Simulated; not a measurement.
# Pr2Co2SiC, PBE +U: a self-consistent calculation at fixed positions

Program: an electronic-structure code (development build), plane waves with its own PAW datasets. The cell is a slab in vacuum. It was generated, and needn't be a real material.

## Input

Lengths are in Å, energies in eV and positions fractional. Keys for the starting density, mixing and convergence are left out.

```yaml
crystal:
  lattice:
    - [8.925485, 0.0, 0.0]
    - [0.166562, 4.017187, 0.0]
    - [0.0, 0.0, 19.015889]
  atoms:
    - { symbol: Pr, position: [0.927868, 0.900307, 0.54697186] }
    - { symbol: Pr, position: [0.291918, 0.869917, 0.54773192] }
    - { symbol: Co, position: [0.597197, 0.892066, 0.4765724] }
    - { symbol: Co, position: [0.101428, 0.352748, 0.44699462] }
    - { symbol: Si, position: [0.595879, 0.365727, 0.55300538] }
    - { symbol: C, position: [0.109532, 0.401768, 0.54242911] }
kpoints:
  mp_grid: { grid: [2, 5, 1], shift: [0.0, 0.5, 0.0] }
magnetization:
  spin_polarized: true
scf:
  occupations: { method: fermi_dirac, width: 0.0538 }
hamiltonian:
  pseudopotentials: { kind: paw }
  xc: pbe
  hubbard:
    projectors: all-electron-ortho-atomic
    sites:
      - { species: Co, l: d, u: 3.72, j: 0.6 }
      - { species: Pr, l: f, u: 4.08, j: 0.76 }
efield:
  axis: 3
  dipole_correction: true
basis:
  ecutwfc: 420
```

## Result

- Free energy: -25000.4198 eV per cell, -4166.7366 eV per atom (its zero depends on the PAW datasets)
- Energy extrapolated to zero smearing: -25000.4003 eV per cell
- Valence electrons: 68
- k-points at the start of the run: 6
- Spin: collinear
- Total spin moment of the cell: about 8.8 μB

Electrons near each atom are the smooth valence density's integral over a sphere (radii in Å: Pr 1.40, Co 1.39, Si 1.40, C 1.06). The spheres may overlap, only waves up to 11 Å⁻¹ are summed, and the values aren't ionic charges. The spin moments are the program's own, from other spheres that don't overlap.

| Atom | Electrons | Spin moment, μB |
|---|---|---|
| Pr 1 | 10.47 | 2.27 |
| Pr 2 | 10.42 | 2.12 |
| Co 3 | 16.15 | 1.86 |
| Co 4 | 16.44 | 1.64 |
| Si 5 | 3.05 | -0.06 |
| C 6 | 3.76 | -0.05 |

Long-wave Fourier components of the smooth valence density, as its integral over the cell times exp(-iG·r), in electrons:

| h k l | d, Å | Re | Im |
|---|---|---|---|
| 0 0 1 | 19.016 | -64.3 | 1.73 |
| 0 0 2 | 9.508 | 54.3 | -2.42 |
| 1 0 0 | 8.918 | 7.09 | -6.82 |
| 1 0 1 | 8.074 | -6.23 | 5.66 |
| 1 0 -1 | 8.074 | -6.16 | 6.47 |
| 1 0 2 | 6.505 | 3.63 | -3.42 |
| 1 0 -2 | 6.505 | 3.75 | -4.47 |
| 0 0 3 | 6.339 | -40.2 | 1.59 |
| 1 0 3 | 5.167 | 0.35 | 0.72 |
| 1 0 -3 | 5.167 | -0.41 | 1.07 |
| 0 0 4 | 4.754 | 25.0 | 0.54 |
| 2 0 0 | 4.459 | 8.72 | -22.3 |
| 2 0 1 | 4.341 | -16.3 | 19.3 |
| 2 0 -1 | 4.341 | -0.47 | 23.7 |

A later search on this cell and these settings reached a lower state, so the state above isn't the ground state. An open f shell has many self-consistent states, and a run often ends in a higher one.
